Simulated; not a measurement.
# Ir4B3Cu4, PBE with spin-orbit coupling: a self-consistent calculation at fixed positions

Program: an electronic-structure code (development build), plane waves with its own PAW datasets. The cell is a crystal's, with a point defect. It was generated, and needn't be a real material.

## Input

Lengths are in Å, energies in eV and positions fractional. Keys for the starting density, mixing and convergence are left out.

```yaml
crystal:
  lattice:
    - [0.024408, 4.065804, 3.222787]
    - [0.113933, -4.211473, 3.4189]
    - [5.098163, 0.021738, -3.214543]
  atoms:
    - { symbol: Ir, position: [0.64787, 0.606054, 0.266159] }
    - { symbol: Ir, position: [0.330971, 0.380819, 0.73923] }
    - { symbol: Ir, position: [0.136084, 0.583242, 0.21572] }
    - { symbol: Ir, position: [0.393694, 0.912639, 0.767344] }
    - { symbol: B, position: [0.348552, 0.729758, 0.043345] }
    - { symbol: B, position: [0.495614, 0.58796, 0.518773] }
    - { symbol: B, position: [0.060385, 0.921491, 0.476682] }
    - { symbol: Cu, position: [0.872888, 0.535927, 0.719979] }
    - { symbol: Cu, position: [0.836104, 0.155763, 0.27664] }
    - { symbol: Cu, position: [0.872591, 0.057323, 0.759481] }
    - { symbol: Cu, position: [0.295883, 0.169893, 0.26284] }
kpoints:
  mp_grid: { grid: [4, 4, 4], shift: [0.5, 0.5, 0.0] }
magnetization:
  noncollinear: true
  spin_orbit: true
scf:
  occupations: { method: fermi_dirac }
hamiltonian:
  pseudopotentials: { kind: paw_fr }
  xc: pbe
basis:
  ecutwfc: 420
```

## Result

- Free energy: -74837.4809 eV per cell, -6803.4074 eV per atom (its zero depends on the PAW datasets)
- Energy extrapolated to zero smearing: -74837.3945 eV per cell
- Valence electrons: 153
- k-points at the start of the run: 32
- Spin: spinor wavefunctions, with every site's spin moment under 0.01 μB

Electrons near each atom are the smooth valence density's integral over a sphere (radii in Å: Ir 1.40, B 1.15, Cu 1.40). The spheres may overlap, only waves up to 11 Å⁻¹ are summed, and the values aren't ionic charges.

| Atom | Electrons |
|---|---|
| Ir 1 | 16.46 |
| Ir 2 | 16.13 |
| Ir 3 | 16.39 |
| Ir 4 | 16.17 |
| B 5 | 3.36 |
| B 6 | 3.43 |
| B 7 | 3.19 |
| Cu 8 | 18.64 |
| Cu 9 | 18.55 |
| Cu 10 | 18.61 |
| Cu 11 | 18.71 |

Long-wave Fourier components of the smooth valence density, as its integral over the cell times exp(-iG·r), in electrons:

| h k l | d, Å | Re | Im |
|---|---|---|---|
| 0 0 1 | 5.163 | -6.63 | -0.42 |
| 0 1 0 | 4.797 | -4.12 | -13.6 |
| 0 1 -1 | 4.626 | 10.6 | -0.93 |
| 1 0 0 | 4.582 | 9.62 | 0.51 |
| 1 0 -1 | 4.513 | 4.08 | -8.46 |
| 1 -1 0 | 4.135 | 3.76 | 8.36 |
| 1 1 -1 | 3.316 | 1.46 | 7.00 |
| 1 -1 -1 | 3.258 | -6.67 | 10.3 |
| 1 -1 1 | 3.197 | -5.92 | -2.70 |
| 0 1 1 | 2.946 | -8.06 | 4.97 |
| 1 0 1 | 2.873 | -8.83 | -1.16 |
| 1 1 0 | 2.843 | -2.78 | -4.85 |
| 0 1 -2 | 2.828 | -8.22 | 3.68 |
| 1 0 -2 | 2.822 | -6.99 | -1.62 |

This state isn't known to be the ground state.
